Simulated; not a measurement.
# Hg2Tm2, PBE: a self-consistent calculation at fixed positions

Program: an electronic-structure code (development build), plane waves with its own PAW datasets. The cell is a known structure type with other elements put in, at an estimated volume. It was generated, and needn't be a real material.

## Input

Lengths are in Å, energies in eV and positions fractional. Keys for the starting density, mixing and convergence are left out.

```yaml
crystal:
  lattice:
    - [3.56320066, 0.0, 0.0]
    - [0.0, 3.56320066, 0.0]
    - [0.0, 0.0, 7.12640132]
  atoms:
    - { symbol: Hg, position: [0.0, 0.0, 0.0] }
    - { symbol: Hg, position: [0.0, 0.0, 0.5] }
    - { symbol: Tm, position: [0.5, 0.5, 0.25] }
    - { symbol: Tm, position: [0.5, 0.5, 0.75] }
kpoints:
  mp_grid: { grid: [5, 5, 3], shift: [0.0, 0.0, 0.0] }
magnetization:
  spin_polarized: true
scf:
  occupations: { method: fermi_dirac }
hamiltonian:
  pseudopotentials: { kind: paw }
  xc: pbe
basis:
  ecutwfc: 420
```

## Result

- Free energy: -53452.1902 eV per cell, -13363.0476 eV per atom (its zero depends on the PAW datasets)
- Energy extrapolated to zero smearing: -53451.9769 eV per cell
- Valence electrons: 86
- k-points at the start of the run: 38 (the crystal's symmetry wasn't imposed)
- Spin: collinear
- Total spin moment of the cell: about 2.6 μB

Electrons near each atom are the smooth valence density's integral over a sphere (radii in Å: Hg 1.40, Tm 1.40). The spheres may overlap, only waves up to 11 Å⁻¹ are summed, and the values aren't ionic charges. The spin moments are the program's own, from other spheres that don't overlap.

| Atom | Electrons | Spin moment, μB |
|---|---|---|
| Hg 1 | 18.83 | 0.00 |
| Hg 2 | 18.83 | 0.00 |
| Tm 3 | 20.93 | 1.30 |
| Tm 4 | 20.93 | 1.30 |

Long-wave Fourier components of the smooth valence density, as its integral over the cell times exp(-iG·r), in electrons:

| h k l | d, Å | Re | Im |
|---|---|---|---|
| 0 0 2 | 3.563 | -6.05 | 0.00 |
| 0 1 0 | 3.563 | -6.03 | 0.00 |
| 1 0 0 | 3.563 | -6.03 | 0.00 |
| 0 1 2 | 2.520 | 49.2 | 0.00 |
| 0 1 -2 | 2.520 | 49.2 | 0.00 |
| 1 0 2 | 2.520 | 49.2 | 0.00 |
| 1 0 -2 | 2.520 | 49.2 | 0.00 |
| 1 1 0 | 2.520 | 49.2 | 0.00 |
| 1 -1 0 | 2.520 | 49.2 | 0.00 |
| 1 1 2 | 2.057 | -8.06 | 0.00 |
| 1 1 -2 | 2.057 | -8.06 | 0.00 |
| 1 -1 2 | 2.057 | -8.06 | 0.00 |
| 1 -1 -2 | 2.057 | -8.06 | 0.00 |
| 0 0 4 | 1.782 | 33.1 | 0.00 |

This state isn't known to be the ground state. An open f shell has many self-consistent states, and a run often ends in a higher one.
